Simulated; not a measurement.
# Mg2AuCe, PBE: a self-consistent calculation at fixed positions

Program: an electronic-structure code (development build), plane waves with its own PAW datasets. The cell is a known structure type with other elements put in, then strained and with its atoms displaced. It was generated, and needn't be a real material.

## Input

Lengths are in Å, energies in eV and positions fractional. Keys for the starting density, mixing and convergence are left out.

```yaml
crystal:
  lattice:
    - [-0.042545, 3.842436, 3.783792]
    - [3.654352, 0.008604, 3.732644]
    - [3.704013, 3.840949, -0.041058]
  atoms:
    - { symbol: Mg, position: [0.253969, 0.240959, 0.266931] }
    - { symbol: Mg, position: [0.750187, 0.752186, 0.706394] }
    - { symbol: Au, position: [0.509036, 0.481008, 0.508507] }
    - { symbol: Ce, position: [0.996396, 7.5e-05, 0.998805] }
kpoints:
  mp_grid: { grid: [4, 4, 4], shift: [0.0, 0.5, 0.0] }
magnetization:
  spin_polarized: false
scf:
  occupations: { method: fermi_dirac }
  lower_state_search: "off"
hamiltonian:
  pseudopotentials: { kind: paw }
  xc: pbe
basis:
  ecutwfc: 420
```

## Result

- Free energy: -23572.9392 eV per cell, -5893.2348 eV per atom (its zero depends on the PAW datasets)
- Energy extrapolated to zero smearing: -23572.7664 eV per cell
- Valence electrons: 51
- k-points at the start of the run: 32
- Spin: not polarised

Electrons near each atom are the smooth valence density's integral over a sphere (radii in Å: Mg 1.40, Au 1.40, Ce 1.40). The spheres may overlap, only waves up to 11 Å⁻¹ are summed, and the values aren't ionic charges.

| Atom | Electrons |
|---|---|
| Mg 1 | 8.84 |
| Mg 2 | 8.86 |
| Au 3 | 17.64 |
| Ce 4 | 9.31 |

Long-wave Fourier components of the smooth valence density, as its integral over the cell times exp(-iG·r), in electrons:

| h k l | d, Å | Re | Im |
|---|---|---|---|
| 1 0 0 | 4.391 | -7.95 | 1.03 |
| 0 0 1 | 4.389 | -10.9 | 0.60 |
| 1 1 1 | 4.324 | -5.08 | 0.33 |
| 0 1 0 | 4.311 | -7.10 | -1.78 |
| 1 0 1 | 3.837 | 5.04 | -2.44 |
| 1 1 0 | 3.778 | 4.59 | 0.88 |
| 0 1 1 | 3.700 | 4.63 | -0.66 |
| 2 1 1 | 2.696 | 27.4 | 0.74 |
| 0 1 -1 | 2.688 | 27.0 | 0.96 |
| 1 0 -1 | 2.676 | 27.2 | -1.26 |
| 1 1 2 | 2.666 | 26.3 | 1.87 |
| 1 -1 0 | 2.661 | 27.1 | -2.19 |
| 1 2 1 | 2.611 | 26.6 | 2.89 |
| 2 0 1 | 2.309 | -3.25 | 1.74 |

This state isn't known to be the ground state.
